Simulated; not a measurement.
# SnMg2, a composed functional: a self-consistent calculation at fixed positions

Program: an electronic-structure code (development build), plane waves with its own PAW datasets. The cell matches entry 1537878 of the Crystallography Open Database, at 1.013 times its volume per atom.

## Input

Lengths are in Å, energies in eV and positions fractional. Keys for the starting density, mixing and convergence are left out.

```yaml
crystal:
  lattice:
    - [0.0, 3.39398476, 3.39398476]
    - [3.39398476, 0.0, 3.39398476]
    - [3.39398476, 3.39398476, 0.0]
  atoms:
    - { symbol: Sn, position: [0.0, 0.0, 0.0] }
    - { symbol: Mg, position: [0.25, 0.25, 0.25] }
    - { symbol: Mg, position: [0.75, 0.75, 0.75] }
kpoints:
  mp_grid: { grid: [5, 5, 5], shift: [0.0, 0.0, 0.0] }
magnetization:
  spin_polarized: false
scf:
  occupations: { method: fermi_dirac, width: 0.0821 }
  lower_state_search: "off"
hamiltonian:
  pseudopotentials: { kind: paw }
  xc: { exchange: b88, correlation: lyp }
basis:
  ecutwfc: 420
```

## Result

- Free energy: -9894.8900 eV per cell, -3298.2967 eV per atom (its zero depends on the PAW datasets)
- Energy extrapolated to zero smearing: -9894.8845 eV per cell
- Valence electrons: 34
- k-points at the start of the run: 10
- Spin: not polarised

Electrons near each atom are the smooth valence density's integral over a sphere (radii in Å: Sn 1.40, Mg 1.40). The spheres may overlap, only waves up to 11 Å⁻¹ are summed, and the values aren't ionic charges.

| Atom | Electrons |
|---|---|
| Sn 1 | 12.47 |
| Mg 2 | 8.86 |
| Mg 3 | 8.86 |

Long-wave Fourier components of the smooth valence density, as its integral over the cell times exp(-iG·r), in electrons:

| h k l | d, Å | Re | Im |
|---|---|---|---|
| 0 1 0 | 3.919 | 10.1 | 0.00 |
| 1 0 0 | 3.919 | 10.1 | 0.00 |
| 0 0 1 | 3.919 | 10.1 | 0.00 |
| 1 1 1 | 3.919 | 10.1 | 0.00 |
| 0 1 1 | 3.394 | -5.79 | 0.00 |
| 1 0 1 | 3.394 | -5.79 | 0.00 |
| 1 1 0 | 3.394 | -5.79 | 0.00 |
| 0 1 -1 | 2.400 | 19.2 | 0.00 |
| 1 0 -1 | 2.400 | 19.2 | 0.00 |
| 1 -1 0 | 2.400 | 19.2 | 0.00 |
| 1 1 2 | 2.400 | 19.2 | 0.00 |
| 1 2 1 | 2.400 | 19.2 | 0.00 |
| 2 1 1 | 2.400 | 19.2 | 0.00 |
| 0 2 1 | 2.047 | 5.23 | 0.00 |

This state isn't known to be the ground state.
